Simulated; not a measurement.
# Re4Co4Si4, r2SCAN: a self-consistent calculation at fixed positions

Program: an electronic-structure code (development build), plane waves with its own PAW datasets. The cell is a known structure type with other elements put in, then strained and with its atoms displaced. It was generated, and needn't be a real material.

## Input

Lengths are in Å, energies in eV and positions fractional. Keys for the starting density, mixing and convergence are left out.

```yaml
crystal:
  lattice:
    - [6.132704, 0.003788, 0.003917]
    - [0.00216, 3.504023, 0.004057]
    - [0.004545, 0.008255, 7.138758]
  atoms:
    - { symbol: Re, position: [0.008197, 0.195385, 0.186738] }
    - { symbol: Re, position: [0.497553, 0.723951, 0.690647] }
    - { symbol: Re, position: [0.528239, 0.261744, 0.322875] }
    - { symbol: Re, position: [0.989134, 0.752251, 0.823319] }
    - { symbol: Co, position: [0.151283, 0.23574, 0.557254] }
    - { symbol: Co, position: [0.360969, 0.756651, 0.070706] }
    - { symbol: Co, position: [0.649342, 0.262041, 0.944367] }
    - { symbol: Co, position: [0.845323, 0.724341, 0.426966] }
    - { symbol: Si, position: [0.77982, 0.27344, 0.62449] }
    - { symbol: Si, position: [0.755299, 0.777919, 0.115179] }
    - { symbol: Si, position: [0.27267, 0.246361, 0.87462] }
    - { symbol: Si, position: [0.221396, 0.794481, 0.37577] }
kpoints:
  mp_grid: { grid: [3, 5, 3], shift: [0.5, 0.5, 0.5] }
magnetization:
  spin_polarized: false
scf:
  occupations: { method: methfessel_paxton, width: 0.048 }
  lower_state_search: "off"
hamiltonian:
  pseudopotentials: { kind: paw }
  xc: r2scan
basis:
  ecutwfc: 500
```

## Result

- Free energy: -66605.5731 eV per cell, -5550.4644 eV per atom (its zero depends on the PAW datasets)
- Energy extrapolated to zero smearing: -66605.5730 eV per cell
- Valence electrons: 144
- k-points at the start of the run: 23
- Spin: not polarised

Electrons near each atom are the smooth valence density's integral over a sphere (radii in Å: Re 1.40, Co 1.39, Si 1.40). The spheres may overlap, only waves up to 11 Å⁻¹ are summed, and the values aren't ionic charges.

| Atom | Electrons |
|---|---|
| Re 1 | 13.88 |
| Re 2 | 13.60 |
| Re 3 | 13.54 |
| Re 4 | 13.65 |
| Co 5 | 17.34 |
| Co 6 | 17.22 |
| Co 7 | 17.37 |
| Co 8 | 17.40 |
| Si 9 | 4.25 |
| Si 10 | 4.57 |
| Si 11 | 4.13 |
| Si 12 | 4.35 |

Long-wave Fourier components of the smooth valence density, as its integral over the cell times exp(-iG·r), in electrons:

| h k l | d, Å | Re | Im |
|---|---|---|---|
| 0 0 1 | 7.139 | 0.61 | -2.61 |
| 1 0 0 | 6.133 | -0.45 | 3.14 |
| 1 0 1 | 4.655 | -13.2 | -0.03 |
| 1 0 -1 | 4.649 | -16.0 | 1.48 |
| 0 0 2 | 3.569 | 12.4 | 1.94 |
| 0 1 0 | 3.504 | 0.26 | 0.31 |
| 0 1 1 | 3.148 | -4.87 | -1.53 |
| 0 1 -1 | 3.143 | 9.75 | 4.82 |
| 1 0 2 | 3.087 | -27.8 | 1.55 |
| 1 0 -2 | 3.083 | 26.3 | -2.38 |
| 2 0 0 | 3.066 | 13.7 | -1.76 |
| 1 1 0 | 3.044 | 4.60 | -4.72 |
| 1 -1 0 | 3.041 | 4.93 | -4.08 |
| 2 0 1 | 2.819 | 16.2 | 2.75 |

This state isn't known to be the ground state.
